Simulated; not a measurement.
# Ge2IrRh2, a composed functional: a self-consistent calculation at fixed positions

Program: an electronic-structure code (development build), plane waves with its own PAW datasets. The cell is a known structure type with other elements put in, at an estimated volume. It was generated, and needn't be a real material.

## Input

Lengths are in Å, energies in eV and positions fractional. Keys for the starting density, mixing and convergence are left out.

```yaml
crystal:
  lattice:
    - [0.0, 3.883088, 0.0]
    - [3.883088, 0.0, 0.0]
    - [1.941544, 1.941544, -4.810842]
  atoms:
    - { symbol: Ge, position: [0.375, 0.375, 0.25] }
    - { symbol: Ge, position: [0.625, 0.625, 0.75] }
    - { symbol: Ir, position: [0.0, 0.0, 0.0] }
    - { symbol: Rh, position: [0.75, 0.25, 0.5] }
    - { symbol: Rh, position: [0.25, 0.75, 0.5] }
kpoints:
  mp_grid: { grid: [3, 3, 3], shift: [0, 0, 0] }
magnetization:
  spin_polarized: false
scf:
  occupations: { method: fermi_dirac }
hamiltonian:
  pseudopotentials: { kind: paw }
  xc: { preset: r2scan0, exx: 0.349 }
basis:
  ecutwfc: 500
```

## Result

The hybrid ran on the mesh above. Its free energy and density were then corrected to a 5×5×4 mesh, by adding the change that an r2SCAN run showed between the two meshes.

- Free energy: -33372.3920 eV per cell, -6674.4784 eV per atom (its zero depends on the PAW datasets)
- Valence electrons: 79
- k-points at the start of the run: 6
- Spin: not polarised

Electrons near each atom are the smooth valence density's integral over a sphere (radii in Å: Ge 1.40, Ir 1.40, Rh 1.40). The spheres may overlap, only waves up to 11 Å⁻¹ are summed, and the values aren't ionic charges.

| Atom | Electrons |
|---|---|
| Ge 1 | 13.86 |
| Ge 2 | 13.86 |
| Ir 3 | 15.70 |
| Rh 4 | 16.89 |
| Rh 5 | 16.89 |

Long-wave Fourier components of the smooth valence density, as its integral over the cell times exp(-iG·r), in electrons:

| h k l | d, Å | Re | Im |
|---|---|---|---|
| 0 0 1 | 4.811 | -14.5 | 0.00 |
| 0 1 0 | 3.601 | -3.28 | 0.00 |
| 0 1 1 | 3.601 | -3.28 | 0.00 |
| 1 0 0 | 3.601 | -3.28 | 0.00 |
| 1 0 1 | 3.601 | -3.28 | 0.00 |
| 1 1 1 | 2.746 | 7.46 | 0.00 |
| 1 -1 0 | 2.746 | 7.46 | 0.00 |
| 0 1 2 | 2.473 | 20.2 | 0.00 |
| 0 1 -1 | 2.473 | 20.2 | 0.00 |
| 1 0 2 | 2.473 | 20.2 | 0.00 |
| 1 0 -1 | 2.473 | 20.2 | 0.00 |
| 0 0 2 | 2.405 | 8.11 | 0.00 |
| 1 1 0 | 2.385 | 24.6 | 0.00 |
| 1 1 2 | 2.385 | 24.6 | 0.00 |

This state isn't known to be the ground state.
